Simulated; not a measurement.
# Ni4Si2F8, r2SCAN: a self-consistent calculation at fixed positions

Program: an electronic-structure code (development build), plane waves with its own PAW datasets. The cell is a known structure type with other elements put in, at an estimated volume. It was generated, and needn't be a real material.

## Input

Lengths are in Å, energies in eV and positions fractional. Keys for the starting density, mixing and convergence are left out.

```yaml
crystal:
  lattice:
    - [0.0, 4.28288537, 4.28288537]
    - [4.28288537, 0.0, 4.28288537]
    - [4.28288537, 4.28288537, 0.0]
  atoms:
    - { symbol: Ni, position: [0.625, 0.625, 0.625] }
    - { symbol: Ni, position: [0.125, 0.625, 0.625] }
    - { symbol: Ni, position: [0.625, 0.625, 0.125] }
    - { symbol: Ni, position: [0.625, 0.125, 0.625] }
    - { symbol: Si, position: [0.0, 0.0, 0.0] }
    - { symbol: Si, position: [0.25, 0.25, 0.25] }
    - { symbol: F, position: [0.368, 0.368, 0.368] }
    - { symbol: F, position: [0.354, 0.882, 0.882] }
    - { symbol: F, position: [0.368, 0.368, 0.896] }
    - { symbol: F, position: [0.882, 0.354, 0.882] }
    - { symbol: F, position: [0.896, 0.368, 0.368] }
    - { symbol: F, position: [0.882, 0.882, 0.882] }
    - { symbol: F, position: [0.368, 0.896, 0.368] }
    - { symbol: F, position: [0.882, 0.882, 0.354] }
kpoints:
  mp_grid: { grid: [4, 4, 4], shift: [0.0, 0.0, 0.0] }
magnetization:
  spin_polarized: false
scf:
  occupations: { method: methfessel_paxton, width: 0.0634 }
  lower_state_search: "off"
hamiltonian:
  pseudopotentials: { kind: paw }
  xc: r2scan
basis:
  ecutwfc: 500
```

## Result

- Free energy: -31125.6613 eV per cell, -2223.2615 eV per atom (its zero depends on the PAW datasets)
- Energy extrapolated to zero smearing: -31125.6622 eV per cell
- Valence electrons: 136
- k-points at the start of the run: 8
- Spin: not polarised

Electrons near each atom are the smooth valence density's integral over a sphere (radii in Å: Ni 1.38, Si 1.40, F 0.96). The spheres may overlap, only waves up to 11 Å⁻¹ are summed, and the values aren't ionic charges.

| Atom | Electrons |
|---|---|
| Ni 1 | 17.38 |
| Ni 2 | 17.38 |
| Ni 3 | 17.38 |
| Ni 4 | 17.38 |
| Si 5 | 5.31 |
| Si 6 | 5.31 |
| F 7 | 6.79 |
| F 8 | 6.79 |
| F 9 | 6.79 |
| F 10 | 6.79 |
| F 11 | 6.79 |
| F 12 | 6.79 |
| F 13 | 6.79 |
| F 14 | 6.79 |

Long-wave Fourier components of the smooth valence density, as its integral over the cell times exp(-iG·r), in electrons:

| h k l | d, Å | Re | Im |
|---|---|---|---|
| 0 0 1 | 4.946 | -18.1 | 18.1 |
| 0 1 0 | 4.946 | -18.1 | 18.1 |
| 1 0 0 | 4.946 | -18.1 | 18.1 |
| 1 1 1 | 4.946 | -18.1 | -18.1 |
| 0 1 -1 | 3.029 | 2.19 | 0.00 |
| 1 0 -1 | 3.029 | 2.19 | 0.00 |
| 1 1 2 | 3.029 | 2.19 | 0.00 |
| 1 2 1 | 3.029 | 2.19 | 0.00 |
| 1 -1 0 | 3.029 | 2.19 | 0.00 |
| 2 1 1 | 3.029 | 2.19 | 0.00 |
| 0 1 2 | 2.583 | 19.1 | 19.1 |
| 0 2 1 | 2.583 | 19.1 | 19.1 |
| 1 0 2 | 2.583 | 19.1 | 19.1 |
| 1 1 -1 | 2.583 | 19.1 | -19.1 |

This state isn't known to be the ground state.
